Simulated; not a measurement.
# Al2LaH2, BLYP: a self-consistent calculation at fixed positions

Program: an electronic-structure code (development build), plane waves with its own PAW datasets. The cell is a known structure type with other elements put in, at an estimated volume. It was generated, and needn't be a real material.

## Input

Lengths are in Å, energies in eV and positions fractional. Keys for the starting density, mixing and convergence are left out.

```yaml
crystal:
  lattice:
    - [0.0, 3.974363, 0.0]
    - [3.974363, 0.0, 0.0]
    - [1.987181, 1.987181, -5.099908]
  atoms:
    - { symbol: Al, position: [0.75, 0.25, 0.5] }
    - { symbol: Al, position: [0.25, 0.75, 0.5] }
    - { symbol: La, position: [0.0, 0.0, 0.0] }
    - { symbol: H, position: [0.378, 0.378, 0.244] }
    - { symbol: H, position: [0.622, 0.622, 0.756] }
kpoints:
  mp_grid: { grid: [5, 5, 4], shift: [0.0, 0.0, 0.5] }
magnetization:
  spin_polarized: false
scf:
  occupations: { method: fermi_dirac, width: 0.1105 }
  lower_state_search: "off"
hamiltonian:
  pseudopotentials: { kind: paw }
  xc: blyp
basis:
  ecutwfc: 420
```

## Result

- Free energy: -7380.5731 eV per cell, -1476.1146 eV per atom (its zero depends on the PAW datasets)
- Energy extrapolated to zero smearing: -7380.5081 eV per cell
- Valence electrons: 19
- k-points at the start of the run: 30
- Spin: not polarised

Electrons near each atom are the smooth valence density's integral over a sphere (radii in Å: Al 1.40, La 1.40, H 0.66). The spheres may overlap, only waves up to 11 Å⁻¹ are summed, and the values aren't ionic charges.

| Atom | Electrons |
|---|---|
| Al 1 | 2.07 |
| Al 2 | 2.07 |
| La 3 | 8.27 |
| H 4 | 0.57 |
| H 5 | 0.57 |

Long-wave Fourier components of the smooth valence density, as its integral over the cell times exp(-iG·r), in electrons:

| h k l | d, Å | Re | Im |
|---|---|---|---|
| 0 0 1 | 5.100 | 3.96 | 0.00 |
| 0 1 0 | 3.703 | 4.30 | 0.00 |
| 0 1 1 | 3.703 | 4.30 | 0.00 |
| 1 0 0 | 3.703 | 4.30 | 0.00 |
| 1 0 1 | 3.703 | 4.30 | 0.00 |
| 1 1 1 | 2.810 | 4.19 | 0.00 |
| 1 -1 0 | 2.810 | 4.19 | 0.00 |
| 0 1 2 | 2.584 | 3.72 | 0.00 |
| 1 0 2 | 2.584 | 3.72 | 0.00 |
| 0 1 -1 | 2.584 | 3.72 | 0.00 |
| 1 0 -1 | 2.584 | 3.72 | 0.00 |
| 0 0 2 | 2.550 | 1.92 | 0.00 |
| 1 1 0 | 2.461 | 3.00 | 0.00 |
| 1 1 2 | 2.461 | 2.98 | 0.00 |

This state isn't known to be the ground state.
